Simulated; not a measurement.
# KPtRhP2, PBEsol: a self-consistent calculation at fixed positions

Program: an electronic-structure code (development build), plane waves with its own PAW datasets. The cell is a crystal's, with a point defect. It was generated, and needn't be a real material.

## Input

Lengths are in Å, energies in eV and positions fractional. Keys for the starting density, mixing and convergence are left out.

```yaml
crystal:
  lattice:
    - [0.053394, 3.942024, 0.000519]
    - [3.950481, 0.053394, -0.032607]
    - [2.056447, 1.996842, -6.410411]
  atoms:
    - { symbol: K, position: [0.000586, 0.002659, 0.974399] }
    - { symbol: Pt, position: [0.764172, 0.2519, 0.485058] }
    - { symbol: Rh, position: [0.270038, 0.751771, 0.478574] }
    - { symbol: P, position: [0.367549, 0.347702, 0.269843] }
    - { symbol: P, position: [0.611534, 0.661747, 0.718893] }
kpoints:
  mp_grid: { grid: [5, 5, 3], shift: [0.5, 0.5, 0.0] }
magnetization:
  spin_polarized: false
scf:
  occupations: { method: cold, width: 0.183 }
  lower_state_search: "off"
hamiltonian:
  pseudopotentials: { kind: paw }
  xc: pbesol
basis:
  ecutwfc: 420
```

## Result

- Free energy: -21721.2078 eV per cell, -4344.2416 eV per atom (its zero depends on the PAW datasets)
- Energy extrapolated to zero smearing: -21721.1993 eV per cell
- Valence electrons: 54
- k-points at the start of the run: 38
- Spin: not polarised

Electrons near each atom are the smooth valence density's integral over a sphere (radii in Å: K 1.40, Pt 1.40, Rh 1.40, P 1.39). The spheres may overlap, only waves up to 11 Å⁻¹ are summed, and the values aren't ionic charges.

| Atom | Electrons |
|---|---|
| K 1 | 7.88 |
| Pt 2 | 17.17 |
| Rh 3 | 16.43 |
| P 4 | 4.79 |
| P 5 | 4.60 |

Long-wave Fourier components of the smooth valence density, as its integral over the cell times exp(-iG·r), in electrons:

| h k l | d, Å | Re | Im |
|---|---|---|---|
| 0 0 1 | 6.394 | -24.7 | -2.35 |
| 0 1 1 | 3.791 | 2.60 | 1.25 |
| 1 0 0 | 3.767 | 1.84 | 0.15 |
| 1 0 1 | 3.765 | 2.94 | 0.29 |
| 0 1 0 | 3.755 | 3.14 | -0.36 |
| 0 0 2 | 3.197 | 23.2 | 6.53 |
| 0 1 2 | 2.921 | 6.34 | 1.28 |
| 1 0 -1 | 2.894 | 8.02 | -0.99 |
| 1 0 2 | 2.893 | 7.81 | 2.05 |
| 0 1 -1 | 2.873 | 7.10 | -0.88 |
| 1 1 1 | 2.828 | -12.6 | 1.00 |
| 1 -1 0 | 2.752 | -12.3 | 2.24 |
| 1 1 2 | 2.598 | 22.4 | 3.27 |
| 1 1 0 | 2.575 | 22.2 | -2.29 |

This state isn't known to be the ground state.
